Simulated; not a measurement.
# As2Ir2Ba, PBE0: a self-consistent calculation at fixed positions

Program: an electronic-structure code (development build), plane waves with its own PAW datasets. The cell is a known structure type with other elements put in, then strained and with its atoms displaced. It was generated, and needn't be a real material.

## Input

Lengths are in Å, energies in eV and positions fractional. Keys for the starting density, mixing and convergence are left out.

```yaml
crystal:
  lattice:
    - [-0.003857, 3.978214, -0.003568]
    - [3.969782, -0.003857, -0.000931]
    - [1.984445, 1.992862, -6.34258]
  atoms:
    - { symbol: As, position: [0.378564, 0.427341, 0.272717] }
    - { symbol: As, position: [0.645818, 0.687678, 0.688636] }
    - { symbol: Ir, position: [0.738324, 0.266129, 0.447474] }
    - { symbol: Ir, position: [0.291123, 0.749356, 0.501486] }
    - { symbol: Ba, position: [0.025511, 0.007611, 0.046083] }
kpoints:
  mp_grid: { grid: [3, 3, 2], shift: [0, 0, 0] }
magnetization:
  spin_polarized: false
scf:
  occupations: { method: fermi_dirac }
hamiltonian:
  pseudopotentials: { kind: paw }
  xc: pbe0
basis:
  ecutwfc: 420
```

## Result

The hybrid ran on the mesh above. Its free energy and density were then corrected to a 5×5×3 mesh, by adding the change that a PBE run showed between the two meshes.

- Free energy: -39537.2855 eV per cell, -7907.4571 eV per atom (its zero depends on the PAW datasets)
- Valence electrons: 74
- k-points at the start of the run: 10
- Spin: not polarised

Electrons near each atom are the smooth valence density's integral over a sphere (radii in Å: As 1.40, Ir 1.40, Ba 1.40). The spheres may overlap, only waves up to 11 Å⁻¹ are summed, and the values aren't ionic charges.

| Atom | Electrons |
|---|---|
| As 1 | 15.14 |
| As 2 | 14.78 |
| Ir 3 | 16.60 |
| Ir 4 | 16.58 |
| Ba 5 | 7.47 |

Long-wave Fourier components of the smooth valence density, as its integral over the cell times exp(-iG·r), in electrons:

| h k l | d, Å | Re | Im |
|---|---|---|---|
| 0 0 1 | 6.340 | -28.9 | -7.76 |
| 1 0 1 | 3.798 | -0.10 | -2.16 |
| 1 0 0 | 3.794 | -14.5 | 0.75 |
| 0 1 1 | 3.789 | -9.93 | 0.94 |
| 0 1 0 | 3.788 | -11.1 | 5.35 |
| 0 0 2 | 3.170 | 4.22 | -0.15 |
| 1 0 2 | 2.900 | 11.4 | -1.19 |
| 0 1 2 | 2.894 | 26.4 | -2.57 |
| 1 0 -1 | 2.894 | 20.2 | -3.04 |
| 0 1 -1 | 2.893 | 22.5 | -8.13 |
| 1 -1 0 | 2.813 | 3.24 | 5.93 |
| 1 1 1 | 2.807 | 2.73 | -7.71 |
| 1 -1 1 | 2.572 | 13.8 | -0.82 |
| 1 -1 -1 | 2.570 | 13.9 | -3.85 |

This state isn't known to be the ground state.
